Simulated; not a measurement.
# S7P2Tl2, r2SCAN: a self-consistent calculation at fixed positions

Program: an electronic-structure code (development build), plane waves with its own PAW datasets. The cell is a known structure type with other elements put in, then strained and with its atoms displaced. It was generated, and needn't be a real material.

## Input

Lengths are in Å, energies in eV and positions fractional. Keys for the starting density, mixing and convergence are left out.

```yaml
crystal:
  lattice:
    - [-0.001231, 5.894806, -0.01168]
    - [5.564431, -2.948553, 0.019039]
    - [1.967708, 0.015416, -8.096313]
  atoms:
    - { symbol: S, position: [0.808407, 0.062401, 0.758983] }
    - { symbol: S, position: [0.738497, 0.951245, 0.230743] }
    - { symbol: S, position: [0.634084, 0.520929, 0.645083] }
    - { symbol: S, position: [0.110649, 0.476816, 0.352576] }
    - { symbol: P, position: [0.914273, 0.828633, 0.706743] }
    - { symbol: P, position: [0.094941, 0.177662, 0.293714] }
    - { symbol: Tl, position: [0.217927, 0.427006, 0.800013] }
    - { symbol: Tl, position: [0.791023, 0.585627, 0.19563] }
    - { symbol: S, position: [0.113968, 0.744559, 0.893697] }
    - { symbol: S, position: [0.3842, 0.256825, 0.106926] }
    - { symbol: S, position: [0.217431, 0.998185, 0.498391] }
kpoints:
  mp_grid: { grid: [4, 4, 3], shift: [0.0, 0.5, 0.0] }
magnetization:
  spin_polarized: false
scf:
  occupations: { method: fermi_dirac }
  lower_state_search: "off"
hamiltonian:
  pseudopotentials: { kind: paw }
  xc: r2scan
basis:
  ecutwfc: 500
```

## Result

- Free energy: -30777.7916 eV per cell, -2797.9811 eV per atom (its zero depends on the PAW datasets)
- Energy extrapolated to zero smearing: -30777.7220 eV per cell
- Valence electrons: 78
- k-points at the start of the run: 24
- Spin: not polarised

Electrons near each atom are the smooth valence density's integral over a sphere (radii in Å: S 1.32, P 1.39, Tl 1.40). The spheres may overlap, only waves up to 11 Å⁻¹ are summed, and the values aren't ionic charges.

| Atom | Electrons |
|---|---|
| S 1 | 5.53 |
| S 2 | 5.41 |
| S 3 | 5.45 |
| S 4 | 5.47 |
| P 5 | 5.51 |
| P 6 | 5.41 |
| Tl 7 | 11.35 |
| Tl 8 | 11.34 |
| S 9 | 5.41 |
| S 10 | 5.38 |
| S 11 | 5.42 |

Long-wave Fourier components of the smooth valence density, as its integral over the cell times exp(-iG·r), in electrons:

| h k l | d, Å | Re | Im |
|---|---|---|---|
| 0 0 1 | 8.101 | 2.71 | 0.02 |
| 0 1 0 | 5.410 | -11.2 | 0.27 |
| 1 -1 0 | 5.179 | 13.5 | -1.49 |
| 1 0 0 | 5.173 | 13.0 | -1.34 |
| 0 1 1 | 5.081 | -5.08 | 0.01 |
| 1 0 1 | 4.608 | 9.09 | 0.85 |
| 1 -1 -1 | 4.596 | 9.29 | -0.34 |
| 1 -1 1 | 4.163 | -10.1 | -0.50 |
| 1 0 -1 | 4.149 | -10.4 | -0.17 |
| 0 1 -1 | 4.080 | -4.91 | 0.74 |
| 0 0 2 | 4.051 | -22.5 | -0.79 |
| 0 1 2 | 3.682 | 10.1 | -0.12 |
| 1 0 2 | 3.384 | 8.88 | -0.78 |
| 1 -1 -2 | 3.373 | 7.59 | -1.62 |

This state isn't known to be the ground state.
